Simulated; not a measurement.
# Tl6Se2PtMg2Na2Ge2, PBE: a self-consistent calculation at fixed positions

Program: an electronic-structure code (development build), plane waves with its own PAW datasets. The cell is a stack of two films. It was generated, and needn't be a real material.

## Input

Lengths are in Å, energies in eV and positions fractional. Keys for the starting density, mixing and convergence are left out.

```yaml
crystal:
  lattice:
    - [4.282757, -0.020411, 0.087776]
    - [-0.297504, 7.206608, 0.029429]
    - [0.256692, 0.064104, 12.79234]
  atoms:
    - { symbol: Tl, position: [0.310928, 0.671692, 0.301551] }
    - { symbol: Tl, position: [0.362584, 0.525118, 0.556664] }
    - { symbol: Tl, position: [0.178853, 0.043473, 0.144781] }
    - { symbol: Tl, position: [0.736713, 0.482702, 0.076975] }
    - { symbol: Se, position: [0.049392, 0.929983, 0.297272] }
    - { symbol: Se, position: [0.596533, 0.280015, 0.572278] }
    - { symbol: Pt, position: [0.36333, 0.113128, 0.427111] }
    - { symbol: Tl, position: [0.973783, 0.909184, 0.538296] }
    - { symbol: Tl, position: [0.680245, 0.287364, 0.332906] }
    - { symbol: Mg, position: [0.933027, 0.565597, 0.737617] }
    - { symbol: Mg, position: [0.444824, 0.563606, 0.887173] }
    - { symbol: Na, position: [0.938078, 0.229383, 0.893221] }
    - { symbol: Na, position: [0.448564, 0.905753, 0.732936] }
    - { symbol: Ge, position: [0.956415, 0.799214, 0.896691] }
    - { symbol: Ge, position: [0.443161, 0.330154, 0.739259] }
kpoints:
  mp_grid: { grid: [4, 3, 2], shift: [0.5, 0.5, 0.5] }
magnetization:
  spin_polarized: false
scf:
  occupations: { method: fermi_dirac }
  lower_state_search: "off"
hamiltonian:
  pseudopotentials: { kind: paw }
  xc: pbe
basis:
  ecutwfc: 420
```

## Result

- Free energy: -107524.9902 eV per cell, -7168.3327 eV per atom (its zero depends on the PAW datasets)
- Energy extrapolated to zero smearing: -107524.8820 eV per cell
- Valence electrons: 194
- k-points at the start of the run: 12
- Spin: not polarised

Electrons near each atom are the smooth valence density's integral over a sphere (radii in Å: Tl 1.40, Se 1.40, Pt 1.40, Mg 1.40, Na 1.40, Ge 1.40). The spheres may overlap, only waves up to 11 Å⁻¹ are summed, and the values aren't ionic charges.

| Atom | Electrons |
|---|---|
| Tl 1 | 11.50 |
| Tl 2 | 11.77 |
| Tl 3 | 11.55 |
| Tl 4 | 11.21 |
| Se 5 | 15.83 |
| Se 6 | 15.81 |
| Pt 7 | 17.57 |
| Tl 8 | 11.35 |
| Tl 9 | 11.80 |
| Mg 10 | 9.09 |
| Mg 11 | 9.10 |
| Na 12 | 8.30 |
| Na 13 | 8.32 |
| Ge 14 | 12.78 |
| Ge 15 | 13.23 |

Long-wave Fourier components of the smooth valence density, as its integral over the cell times exp(-iG·r), in electrons:

| h k l | d, Å | Re | Im |
|---|---|---|---|
| 0 0 1 | 12.784 | -27.0 | 5.35 |
| 0 1 0 | 7.205 | 1.69 | -11.6 |
| 0 0 2 | 6.392 | -8.83 | 17.8 |
| 0 1 1 | 6.304 | -12.5 | -8.45 |
| 0 1 -1 | 6.250 | -14.1 | 44.8 |
| 0 1 2 | 4.806 | -10.5 | 1.44 |
| 0 1 -2 | 4.758 | 9.06 | -21.8 |
| 1 0 0 | 4.276 | -8.50 | -11.9 |
| 0 0 3 | 4.261 | -2.40 | 11.7 |
| 1 0 1 | 4.106 | 13.2 | 0.55 |
| 1 0 -1 | 4.006 | 35.5 | 25.6 |
| 1 -1 0 | 3.754 | 15.4 | -49.9 |
| 0 1 3 | 3.684 | -24.3 | 1.36 |
| 0 1 -3 | 3.652 | 11.8 | 2.25 |

This state isn't known to be the ground state.
